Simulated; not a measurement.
# Os2Co4, PBE with spin-orbit coupling: a self-consistent calculation at fixed positions

Program: an electronic-structure code (development build), plane waves with its own PAW datasets. The cell is a known structure type with other elements put in, at an estimated volume. It was generated, and needn't be a real material.

## Input

Lengths are in Å, energies in eV and positions fractional. Keys for the starting density, mixing and convergence are left out.

```yaml
crystal:
  lattice:
    - [0.0, 4.271269, 0.0]
    - [0.0, -2.135634, 3.941012]
    - [3.713481, 2.135634, 0.0]
  atoms:
    - { symbol: Os, position: [0.0, 0.0, 0.0], spin: 2, spin_axis: [0.86687, 0.49854, 0.0] }
    - { symbol: Os, position: [0.25, 0.5, 0.5], spin: 2, spin_axis: [0.86687, 0.49854, 0.0] }
    - { symbol: Co, position: [0.67, 0.0, 0.66], spin: 3, spin_axis: [0.86687, 0.49854, 0.0] }
    - { symbol: Co, position: [0.33, 0.0, 0.34], spin: 3, spin_axis: [0.86687, 0.49854, 0.0] }
    - { symbol: Co, position: [0.58, 0.5, 0.84], spin: 3, spin_axis: [0.86687, 0.49854, 0.0] }
    - { symbol: Co, position: [0.92, 0.5, 0.16], spin: 3, spin_axis: [0.86687, 0.49854, 0.0] }
kpoints:
  mp_grid: { grid: [5, 5, 5], shift: [0.0, 0.0, 0.0] }
magnetization:
  noncollinear: true
  spin_orbit: true
scf:
  occupations: { method: fermi_dirac, width: 0.0161 }
hamiltonian:
  pseudopotentials: { kind: paw_fr }
  xc: pbe
basis:
  ecutwfc: 420
```

## Result

- Free energy: -43330.5028 eV per cell, -7221.7505 eV per atom (its zero depends on the PAW datasets)
- Energy extrapolated to zero smearing: -43330.5004 eV per cell
- Valence electrons: 100
- k-points at the start of the run: 39
- Spin: spinor wavefunctions, with every site's spin moment under 0.01 μB

Electrons near each atom are the smooth valence density's integral over a sphere (radii in Å: Os 1.40, Co 1.39). The spheres may overlap, only waves up to 11 Å⁻¹ are summed, and the values aren't ionic charges.

| Atom | Electrons |
|---|---|
| Os 1 | 15.57 |
| Os 2 | 15.57 |
| Co 3 | 17.84 |
| Co 4 | 17.84 |
| Co 5 | 17.84 |
| Co 6 | 17.84 |

Long-wave Fourier components of the smooth valence density, as its integral over the cell times exp(-iG·r), in electrons:

| h k l | d, Å | Re | Im |
|---|---|---|---|
| 1 -1 0 | 3.351 | -2.77 | -2.77 |
| 1 0 0 | 3.351 | -2.77 | 2.77 |
| 1 -1 1 | 3.351 | -2.77 | 2.77 |
| 1 0 1 | 3.351 | -2.77 | -2.77 |
| 0 1 1 | 2.703 | -9.45 | 0.00 |
| 0 1 -1 | 2.703 | -9.45 | 0.00 |
| 1 -2 0 | 2.143 | -4.04 | 4.04 |
| 1 1 0 | 2.143 | -4.04 | -4.04 |
| 1 1 1 | 2.143 | -4.04 | 4.04 |
| 1 -2 1 | 2.143 | -4.04 | -4.04 |
| 1 -1 -1 | 2.067 | 25.0 | -25.0 |
| 1 0 -1 | 2.067 | 25.0 | 25.0 |
| 1 -1 2 | 2.067 | 25.0 | 25.0 |
| 1 0 2 | 2.067 | 25.0 | -25.0 |

This state isn't known to be the ground state.
